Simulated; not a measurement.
# K3YbSe2Sn2As2, PBEsol: a self-consistent calculation at fixed positions

Program: an electronic-structure code (development build), plane waves with its own PAW datasets. The cell is a stack of two films. It was generated, and needn't be a real material.

## Input

Lengths are in Å, energies in eV and positions fractional. Keys for the starting density, mixing and convergence are left out.

```yaml
crystal:
  lattice:
    - [4.049756, -0.029402, 0.056509]
    - [1.999415, 3.653751, 0.033848]
    - [0.292572, 0.033439, 21.540094]
  atoms:
    - { symbol: K, position: [0.177986, 0.449606, 0.052872] }
    - { symbol: Yb, position: [0.521196, 0.802099, 0.224929] }
    - { symbol: Se, position: [0.846664, 0.056742, 0.158141] }
    - { symbol: Se, position: [0.152825, 0.434993, 0.304864] }
    - { symbol: K, position: [0.624536, 0.418794, 0.920499] }
    - { symbol: K, position: [0.219603, 0.108049, 0.62625] }
    - { symbol: Sn, position: [0.955498, 0.765527, 0.490579] }
    - { symbol: Sn, position: [0.964829, 0.793051, 0.786193] }
    - { symbol: As, position: [0.543115, 0.47463, 0.732719] }
    - { symbol: As, position: [0.258499, 0.0759, 0.431163] }
kpoints:
  mp_grid: { grid: [5, 5, 1], shift: [0.0, 0.0, 0.0] }
magnetization:
  spin_polarized: false
scf:
  occupations: { method: fermi_dirac }
  lower_state_search: "off"
hamiltonian:
  pseudopotentials: { kind: paw }
  xc: pbesol
basis:
  ecutwfc: 420
```

## Result

- Free energy: -50602.9276 eV per cell, -5060.2928 eV per atom (its zero depends on the PAW datasets)
- Energy extrapolated to zero smearing: -50602.7859 eV per cell
- Valence electrons: 141
- k-points at the start of the run: 13
- Spin: not polarised

Electrons near each atom are the smooth valence density's integral over a sphere (radii in Å: K 1.40, Yb 1.40, Se 1.40, Sn 1.40, As 1.40). The spheres may overlap, only waves up to 11 Å⁻¹ are summed, and the values aren't ionic charges.

| Atom | Electrons |
|---|---|
| K 1 | 7.85 |
| Yb 2 | 22.09 |
| Se 3 | 15.17 |
| Se 4 | 14.89 |
| K 5 | 7.83 |
| K 6 | 7.84 |
| Sn 7 | 12.25 |
| Sn 8 | 12.34 |
| As 9 | 14.19 |
| As 10 | 13.90 |

Long-wave Fourier components of the smooth valence density, as its integral over the cell times exp(-iG·r), in electrons:

| h k l | d, Å | Re | Im |
|---|---|---|---|
| 0 0 1 | 21.534 | -8.87 | -22.9 |
| 0 0 2 | 10.767 | -32.7 | -2.70 |
| 0 0 3 | 7.178 | -21.0 | -6.89 |
| 0 0 4 | 5.383 | 29.5 | 20.5 |
| 0 0 5 | 4.307 | 2.47 | -4.51 |
| 0 1 0 | 3.668 | 2.37 | 11.4 |
| 0 1 1 | 3.618 | -6.56 | -17.1 |
| 0 1 -1 | 3.614 | -13.5 | 13.0 |
| 0 0 6 | 3.589 | -12.4 | 12.5 |
| 1 0 0 | 3.566 | 2.25 | -7.67 |
| 1 0 1 | 3.531 | -16.0 | 20.4 |
| 1 1 0 | 3.523 | -5.18 | 2.32 |
| 1 0 -1 | 3.505 | -0.71 | 18.1 |
| 1 1 1 | 3.491 | 6.47 | 31.9 |

This state isn't known to be the ground state.
